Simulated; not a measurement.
# Sb8LiGa2Pd, r2SCAN: a self-consistent calculation at fixed positions

Program: an electronic-structure code (development build), plane waves with its own PAW datasets. The cell is a stack of two films. It was generated, and needn't be a real material.

## Input

Lengths are in Å, energies in eV and positions fractional. Keys for the starting density, mixing and convergence are left out.

```yaml
crystal:
  lattice:
    - [3.625701, 0.073207, -0.086056]
    - [-1.876249, -3.301141, -0.004908]
    - [-0.49585, 0.318931, 22.17815]
  atoms:
    - { symbol: Sb, position: [0.544453, 0.178515, 0.152237] }
    - { symbol: Sb, position: [0.593095, 0.257306, 0.321454] }
    - { symbol: Sb, position: [0.618519, 0.269062, 0.522285] }
    - { symbol: Sb, position: [0.643594, 0.172645, 0.703595] }
    - { symbol: Sb, position: [0.222739, 0.530938, 0.049899] }
    - { symbol: Sb, position: [0.302992, 0.598154, 0.226621] }
    - { symbol: Sb, position: [0.247047, 0.525265, 0.428811] }
    - { symbol: Sb, position: [0.170588, 0.467226, 0.607237] }
    - { symbol: Li, position: [0.168762, 0.958591, 0.857733] }
    - { symbol: Ga, position: [0.505719, 0.685529, 0.904275] }
    - { symbol: Ga, position: [0.786912, 0.310492, 0.810543] }
    - { symbol: Pd, position: [0.833694, 0.356068, 0.950157] }
kpoints:
  mp_grid: { grid: [6, 6, 1], shift: [0.5, 0.5, 0.5] }
magnetization:
  spin_polarized: false
scf:
  occupations: { method: fermi_dirac, width: 0.0383 }
  lower_state_search: "off"
hamiltonian:
  pseudopotentials: { kind: paw }
  xc: r2scan
basis:
  ecutwfc: 500
```

## Result

- Free energy: -66757.9736 eV per cell, -5563.1645 eV per atom (its zero depends on the PAW datasets)
- Energy extrapolated to zero smearing: -66757.9627 eV per cell
- Valence electrons: 167
- k-points at the start of the run: 18
- Spin: not polarised

Electrons near each atom are the smooth valence density's integral over a sphere (radii in Å: Sb 1.40, Li 1.40, Ga 1.40, Pd 1.40). The spheres may overlap, only waves up to 11 Å⁻¹ are summed, and the values aren't ionic charges.

| Atom | Electrons |
|---|---|
| Sb 1 | 13.32 |
| Sb 2 | 13.07 |
| Sb 3 | 13.32 |
| Sb 4 | 13.16 |
| Sb 5 | 13.08 |
| Sb 6 | 13.39 |
| Sb 7 | 13.07 |
| Sb 8 | 13.31 |
| Li 9 | 3.51 |
| Ga 10 | 12.51 |
| Ga 11 | 12.13 |
| Pd 12 | 17.60 |

Long-wave Fourier components of the smooth valence density, as its integral over the cell times exp(-iG·r), in electrons:

| h k l | d, Å | Re | Im |
|---|---|---|---|
| 0 0 1 | 22.152 | 8.75 | 1.49 |
| 0 0 2 | 11.076 | 6.99 | 3.98 |
| 0 0 3 | 7.384 | -3.11 | 17.8 |
| 0 0 4 | 5.538 | -1.96 | 12.5 |
| 0 0 5 | 4.431 | -3.37 | 6.02 |
| 0 0 6 | 3.692 | -3.73 | 1.07 |
| 0 1 0 | 3.261 | -41.7 | -38.2 |
| 0 1 -1 | 3.241 | -9.84 | 4.95 |
| 1 -1 0 | 3.222 | -53.1 | 15.1 |
| 0 1 1 | 3.213 | 4.99 | 12.1 |
| 1 -1 -1 | 3.200 | -3.00 | 12.6 |
| 1 -1 1 | 3.176 | -6.57 | -1.76 |
| 0 0 7 | 3.165 | -6.54 | -3.21 |
| 0 1 -2 | 3.155 | -13.7 | 10.2 |

This state isn't known to be the ground state.
